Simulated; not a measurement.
# Au3BHo, PBE: a self-consistent calculation at fixed positions

Program: an electronic-structure code (development build), plane waves with its own PAW datasets. The cell is a crystal's, with a point defect. It was generated, and needn't be a real material.

## Input

Lengths are in Å, energies in eV and positions fractional. Keys for the starting density, mixing and convergence are left out.

```yaml
crystal:
  lattice:
    - [4.223753, 0.054123, 0.005475]
    - [0.054123, 4.338584, -0.050957]
    - [0.005475, -0.050957, 4.268989]
  atoms:
    - { symbol: Au, position: [0.007031, 0.002094, 0.000743] }
    - { symbol: B, position: [0.504654, 0.530657, 0.489222] }
    - { symbol: Au, position: [0.942142, 0.545896, 0.522086] }
    - { symbol: Ho, position: [0.480463, 0.032005, 0.500582] }
    - { symbol: Au, position: [0.530089, 0.517094, 0.003016] }
kpoints:
  mp_grid: { grid: [4, 4, 4], shift: [0.5, 0.5, 0.0] }
magnetization:
  spin_polarized: false
scf:
  occupations: { method: fermi_dirac }
  lower_state_search: "off"
hamiltonian:
  pseudopotentials: { kind: paw }
  xc: pbe
basis:
  ecutwfc: 420
```

## Result

- Free energy: -50919.2492 eV per cell, -10183.8498 eV per atom (its zero depends on the PAW datasets)
- Energy extrapolated to zero smearing: -50918.9220 eV per cell
- Valence electrons: 81
- k-points at the start of the run: 32
- Spin: not polarised

Electrons near each atom are the smooth valence density's integral over a sphere (radii in Å: Au 1.40, B 1.15, Ho 1.40). The spheres may overlap, only waves up to 11 Å⁻¹ are summed, and the values aren't ionic charges.

| Atom | Electrons |
|---|---|
| Au 1 | 17.89 |
| B 2 | 3.78 |
| Au 3 | 18.30 |
| Ho 4 | 19.44 |
| Au 5 | 18.17 |

Long-wave Fourier components of the smooth valence density, as its integral over the cell times exp(-iG·r), in electrons:

| h k l | d, Å | Re | Im |
|---|---|---|---|
| 0 1 0 | 4.337 | 0.01 | 2.71 |
| 0 0 1 | 4.268 | -3.62 | 1.59 |
| 1 0 0 | 4.223 | -4.37 | 5.36 |
| 0 1 -1 | 3.079 | -0.26 | 1.46 |
| 1 1 0 | 3.064 | -0.87 | -4.32 |
| 0 1 1 | 3.006 | -1.15 | -1.00 |
| 1 0 1 | 3.006 | 3.93 | 0.87 |
| 1 0 -1 | 2.997 | 4.98 | -2.59 |
| 1 -1 0 | 2.988 | 2.60 | -12.5 |
| 1 1 -1 | 2.507 | 39.3 | -1.67 |
| 1 1 1 | 2.472 | 38.8 | -4.94 |
| 1 -1 1 | 2.469 | 37.4 | 6.86 |
| 1 -1 -1 | 2.427 | 35.1 | 9.43 |
| 0 2 0 | 2.168 | 32.5 | -10.5 |

This state isn't known to be the ground state.
